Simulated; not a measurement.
# TaPt4Te4, r2SCAN: a self-consistent calculation at fixed positions

Program: an electronic-structure code (development build), plane waves with its own PAW datasets. The cell is a stack of two films. It was generated, and needn't be a real material.

## Input

Lengths are in Å, energies in eV and positions fractional. Keys for the starting density, mixing and convergence are left out.

```yaml
crystal:
  lattice:
    - [3.34435, -0.014971, -0.015112]
    - [-1.451975, 2.981529, 0.020926]
    - [-0.086712, 0.092153, 19.098754]
  atoms:
    - { symbol: Ta, position: [0.938773, 0.559039, 0.04557] }
    - { symbol: Pt, position: [0.858139, 0.43597, 0.372475] }
    - { symbol: Pt, position: [0.565041, 0.844143, 0.82311] }
    - { symbol: Pt, position: [0.194761, 0.122344, 0.282359] }
    - { symbol: Pt, position: [0.868376, 0.46051, 0.723087] }
    - { symbol: Te, position: [0.501691, 0.790938, 0.459831] }
    - { symbol: Te, position: [0.222715, 0.092589, 0.900371] }
    - { symbol: Te, position: [0.568093, 0.821032, 0.19985] }
    - { symbol: Te, position: [0.193038, 0.128032, 0.643241] }
kpoints:
  mp_grid: { grid: [6, 6, 1], shift: [0.0, 0.5, 0.5] }
magnetization:
  spin_polarized: false
scf:
  occupations: { method: fermi_dirac, width: 0.0915 }
  lower_state_search: "off"
hamiltonian:
  pseudopotentials: { kind: paw }
  xc: r2scan
basis:
  ecutwfc: 500
```

## Result

- Free energy: -88066.4906 eV per cell, -9785.1656 eV per atom (its zero depends on the PAW datasets)
- Energy extrapolated to zero smearing: -88066.4224 eV per cell
- Valence electrons: 149
- k-points at the start of the run: 18
- Spin: not polarised

Electrons near each atom are the smooth valence density's integral over a sphere (radii in Å: Ta 1.40, Pt 1.40, Te 1.40). The spheres may overlap, only waves up to 11 Å⁻¹ are summed, and the values aren't ionic charges.

| Atom | Electrons |
|---|---|
| Ta 1 | 10.68 |
| Pt 2 | 17.35 |
| Pt 3 | 17.55 |
| Pt 4 | 17.47 |
| Pt 5 | 17.40 |
| Te 6 | 14.27 |
| Te 7 | 14.56 |
| Te 8 | 14.35 |
| Te 9 | 14.42 |

Long-wave Fourier components of the smooth valence density, as its integral over the cell times exp(-iG·r), in electrons:

| h k l | d, Å | Re | Im |
|---|---|---|---|
| 0 0 1 | 19.098 | -6.23 | 2.33 |
| 0 0 2 | 9.549 | -30.2 | 23.2 |
| 0 0 3 | 6.366 | 7.21 | -5.20 |
| 0 0 4 | 4.774 | -3.83 | 10.4 |
| 0 0 5 | 3.820 | -2.52 | -26.5 |
| 0 0 6 | 3.183 | 2.58 | -10.7 |
| 1 0 0 | 3.000 | 0.83 | -1.10 |
| 0 1 0 | 2.975 | 8.16 | 2.40 |
| 1 0 -1 | 2.966 | -0.80 | -3.87 |
| 1 0 1 | 2.962 | 1.06 | 0.15 |
| 0 1 1 | 2.944 | 8.65 | 6.39 |
| 0 1 -1 | 2.935 | 2.11 | 3.48 |
| 1 0 -2 | 2.865 | 0.30 | 3.35 |
| 1 0 2 | 2.859 | -2.59 | -9.03 |

This state isn't known to be the ground state.
